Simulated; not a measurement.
# Se4Pr2Rb2, LDA: a self-consistent calculation at fixed positions

Program: an electronic-structure code (development build), plane waves with its own PAW datasets. The cell is strained, with displaced atoms. It was generated, and needn't be a real material.

## Input

Lengths are in Å, energies in eV and positions fractional. Keys for the starting density, mixing and convergence are left out.

```yaml
crystal:
  lattice:
    - [6.554708, 3.798776, 0.022573]
    - [-2.179601, 3.789594, 0.020492]
    - [-2.180367, 1.305623, 7.888849]
  atoms:
    - { symbol: Se, position: [0.133832, 0.679974, 0.696328] }
    - { symbol: Se, position: [0.60667, 0.161722, 0.689451] }
    - { symbol: Se, position: [0.380152, 0.815211, 0.264789] }
    - { symbol: Se, position: [0.93704, 0.339442, 0.33042] }
    - { symbol: Pr, position: [0.265973, 0.283374, 0.504543] }
    - { symbol: Pr, position: [0.756489, 0.701738, 0.497517] }
    - { symbol: Rb, position: [0.005459, 0.058471, 0.97996] }
    - { symbol: Rb, position: [0.531046, 0.474614, 0.015246] }
kpoints:
  mp_grid: { grid: [3, 4, 3], shift: [0.5, 0.0, 0.5] }
magnetization:
  spin_polarized: false
scf:
  occupations: { method: fermi_dirac }
  lower_state_search: "off"
hamiltonian:
  pseudopotentials: { kind: paw }
  xc: lda
basis:
  ecutwfc: 420
```

## Result

- Free energy: -41390.3635 eV per cell, -5173.7954 eV per atom (its zero depends on the PAW datasets)
- Energy extrapolated to zero smearing: -41389.8410 eV per cell
- Valence electrons: 108
- k-points at the start of the run: 19
- Spin: not polarised

Electrons near each atom are the smooth valence density's integral over a sphere (radii in Å: Se 1.40, Pr 1.40, Rb 1.40). The spheres may overlap, only waves up to 11 Å⁻¹ are summed, and the values aren't ionic charges.

| Atom | Electrons |
|---|---|
| Se 1 | 15.06 |
| Se 2 | 15.11 |
| Se 3 | 15.03 |
| Se 4 | 15.13 |
| Pr 5 | 10.46 |
| Pr 6 | 10.39 |
| Rb 7 | 7.45 |
| Rb 8 | 7.46 |

Long-wave Fourier components of the smooth valence density, as its integral over the cell times exp(-iG·r), in electrons:

| h k l | d, Å | Re | Im |
|---|---|---|---|
| 0 0 1 | 7.882 | -26.3 | 0.38 |
| 1 0 0 | 7.487 | 0.61 | -5.18 |
| 1 0 -1 | 5.896 | -1.23 | 0.56 |
| 1 0 1 | 5.057 | -6.16 | -1.59 |
| 0 1 1 | 4.223 | 7.98 | 4.96 |
| 0 1 0 | 4.202 | -4.92 | -1.56 |
| 0 0 2 | 3.941 | -12.5 | -3.47 |
| 2 0 0 | 3.744 | 6.90 | -3.57 |
| 1 1 0 | 3.737 | 4.71 | -2.11 |
| 1 -1 -1 | 3.737 | -7.83 | 1.96 |
| 1 0 -2 | 3.730 | 6.32 | -3.60 |
| 1 1 1 | 3.622 | -22.0 | -0.30 |
| 2 0 -1 | 3.601 | -23.2 | 5.73 |
| 1 -1 0 | 3.596 | -21.1 | 2.53 |

This state isn't known to be the ground state.
